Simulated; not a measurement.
# P4Sr4Sc4, PBE: a self-consistent calculation at fixed positions

Program: an electronic-structure code (development build), plane waves with its own PAW datasets. The cell is a known structure type with other elements put in, at an estimated volume. It was generated, and needn't be a real material.

## Input

Lengths are in Å, energies in eV and positions fractional. Keys for the starting density, mixing and convergence are left out.

```yaml
crystal:
  lattice:
    - [7.8342, 0.0, 0.0]
    - [0.0, 4.627074, 0.0]
    - [0.0, 0.0, 8.238421]
  atoms:
    - { symbol: P, position: [0.27496, 0.25, 0.40622] }
    - { symbol: P, position: [0.22504, 0.75, 0.90622] }
    - { symbol: P, position: [0.77496, 0.25, 0.09378] }
    - { symbol: P, position: [0.72504, 0.75, 0.59378] }
    - { symbol: Sr, position: [0.00642, 0.25, 0.70636] }
    - { symbol: Sr, position: [0.49358, 0.75, 0.20636] }
    - { symbol: Sr, position: [0.50642, 0.25, 0.79364] }
    - { symbol: Sr, position: [0.99358, 0.75, 0.29364] }
    - { symbol: Sc, position: [0.157, 0.25, 0.074] }
    - { symbol: Sc, position: [0.343, 0.75, 0.574] }
    - { symbol: Sc, position: [0.657, 0.25, 0.426] }
    - { symbol: Sc, position: [0.843, 0.75, 0.926] }
kpoints:
  mp_grid: { grid: [3, 4, 3], shift: [0.0, 0.5, 0.0] }
magnetization:
  spin_polarized: false
scf:
  occupations: { method: fermi_dirac }
  lower_state_search: "off"
hamiltonian:
  pseudopotentials: { kind: paw }
  xc: pbe
basis:
  ecutwfc: 420
```

## Result

- Free energy: -25750.8951 eV per cell, -2145.9079 eV per atom (its zero depends on the PAW datasets)
- Energy extrapolated to zero smearing: -25750.6265 eV per cell
- Valence electrons: 104
- k-points at the start of the run: 8
- Spin: not polarised

Electrons near each atom are the smooth valence density's integral over a sphere (radii in Å: P 1.39, Sr 1.40, Sc 1.40). The spheres may overlap, only waves up to 11 Å⁻¹ are summed, and the values aren't ionic charges.

| Atom | Electrons |
|---|---|
| P 1 | 4.43 |
| P 2 | 4.43 |
| P 3 | 4.43 |
| P 4 | 4.43 |
| Sr 5 | 8.12 |
| Sr 6 | 8.12 |
| Sr 7 | 8.12 |
| Sr 8 | 8.12 |
| Sc 9 | 9.55 |
| Sc 10 | 9.55 |
| Sc 11 | 9.55 |
| Sc 12 | 9.55 |

Long-wave Fourier components of the smooth valence density, as its integral over the cell times exp(-iG·r), in electrons:

| h k l | d, Å | Re | Im |
|---|---|---|---|
| 1 0 1 | 5.677 | 11.7 | 0.00 |
| 1 0 -1 | 5.677 | 11.7 | 0.00 |
| 0 0 2 | 4.119 | 2.29 | 0.00 |
| 0 1 1 | 4.034 | 3.23 | 0.00 |
| 0 1 -1 | 4.034 | -3.23 | 0.00 |
| 2 0 0 | 3.917 | 1.43 | 0.00 |
| 1 0 2 | 3.646 | -10.5 | 0.00 |
| 1 0 -2 | 3.646 | 10.5 | 0.00 |
| 1 1 1 | 3.587 | -13.0 | 0.00 |
| 1 1 -1 | 3.587 | -13.0 | 0.00 |
| 1 -1 1 | 3.587 | 13.0 | 0.00 |
| 1 -1 -1 | 3.587 | 13.0 | 0.00 |
| 2 0 1 | 3.538 | -8.28 | 0.00 |
| 2 0 -1 | 3.538 | 8.28 | 0.00 |

This state isn't known to be the ground state.
